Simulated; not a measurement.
# Zr6Al2Fe, PBE: a self-consistent calculation at fixed positions

Program: an electronic-structure code (development build), plane waves with its own PAW datasets. The cell is disordered. It was generated, and needn't be a real material.

## Input

Lengths are in Å, energies in eV and positions fractional. Keys for the starting density, mixing and convergence are left out.

```yaml
crystal:
  lattice:
    - [5.834599, 0.79979, -0.252273]
    - [-0.550307, 5.617537, 0.099413]
    - [0.249691, -0.72756, 6.155326]
  atoms:
    - { symbol: Zr, position: [0.976274, 0.868045, 0.79436] }
    - { symbol: Zr, position: [0.882398, 0.244208, 0.294338] }
    - { symbol: Zr, position: [0.738447, 0.750776, 0.303719] }
    - { symbol: Al, position: [0.170843, 0.888231, 0.403633] }
    - { symbol: Al, position: [0.322427, 0.275392, 0.422056] }
    - { symbol: Fe, position: [0.615267, 0.163189, 0.683325] }
    - { symbol: Zr, position: [0.448361, 0.653926, 0.674467] }
    - { symbol: Zr, position: [0.219839, 0.532657, 0.080391] }
    - { symbol: Zr, position: [0.402677, 0.025112, 0.04453] }
kpoints:
  mp_grid: { grid: [3, 3, 3], shift: [0.0, 0.0, 0.5] }
magnetization:
  spin_polarized: false
scf:
  occupations: { method: fermi_dirac }
  lower_state_search: "off"
hamiltonian:
  pseudopotentials: { kind: paw }
  xc: pbe
basis:
  ecutwfc: 420
```

## Result

- Free energy: -30653.6560 eV per cell, -3405.9618 eV per atom (its zero depends on the PAW datasets)
- Energy extrapolated to zero smearing: -30653.4421 eV per cell
- Valence electrons: 94
- k-points at the start of the run: 14
- Spin: not polarised

Electrons near each atom are the smooth valence density's integral over a sphere (radii in Å: Zr 1.40, Al 1.40, Fe 1.40). The spheres may overlap, only waves up to 11 Å⁻¹ are summed, and the values aren't ionic charges.

| Atom | Electrons |
|---|---|
| Zr 1 | 9.97 |
| Zr 2 | 10.07 |
| Zr 3 | 10.08 |
| Al 4 | 2.55 |
| Al 5 | 2.49 |
| Fe 6 | 15.43 |
| Zr 7 | 10.14 |
| Zr 8 | 10.14 |
| Zr 9 | 10.19 |

Long-wave Fourier components of the smooth valence density, as its integral over the cell times exp(-iG·r), in electrons:

| h k l | d, Å | Re | Im |
|---|---|---|---|
| 0 0 1 | 6.169 | 0.84 | 3.13 |
| 1 0 0 | 5.890 | -10.1 | 5.42 |
| 0 1 0 | 5.612 | 10.2 | 2.38 |
| 0 1 -1 | 4.381 | 2.04 | -4.88 |
| 1 0 -1 | 4.292 | 3.71 | -3.17 |
| 1 0 1 | 4.229 | 2.73 | -28.3 |
| 1 1 0 | 4.138 | 3.95 | 13.4 |
| 1 -1 0 | 3.991 | -9.34 | 5.52 |
| 0 1 1 | 3.954 | -0.05 | 11.5 |
| 1 1 -1 | 3.582 | 8.22 | -11.4 |
| 1 -1 1 | 3.452 | 4.92 | -6.39 |
| 1 1 1 | 3.308 | -21.9 | 16.0 |
| 1 -1 -1 | 3.259 | -11.0 | 1.64 |
| 0 0 2 | 3.085 | -17.5 | -10.8 |

This state isn't known to be the ground state.
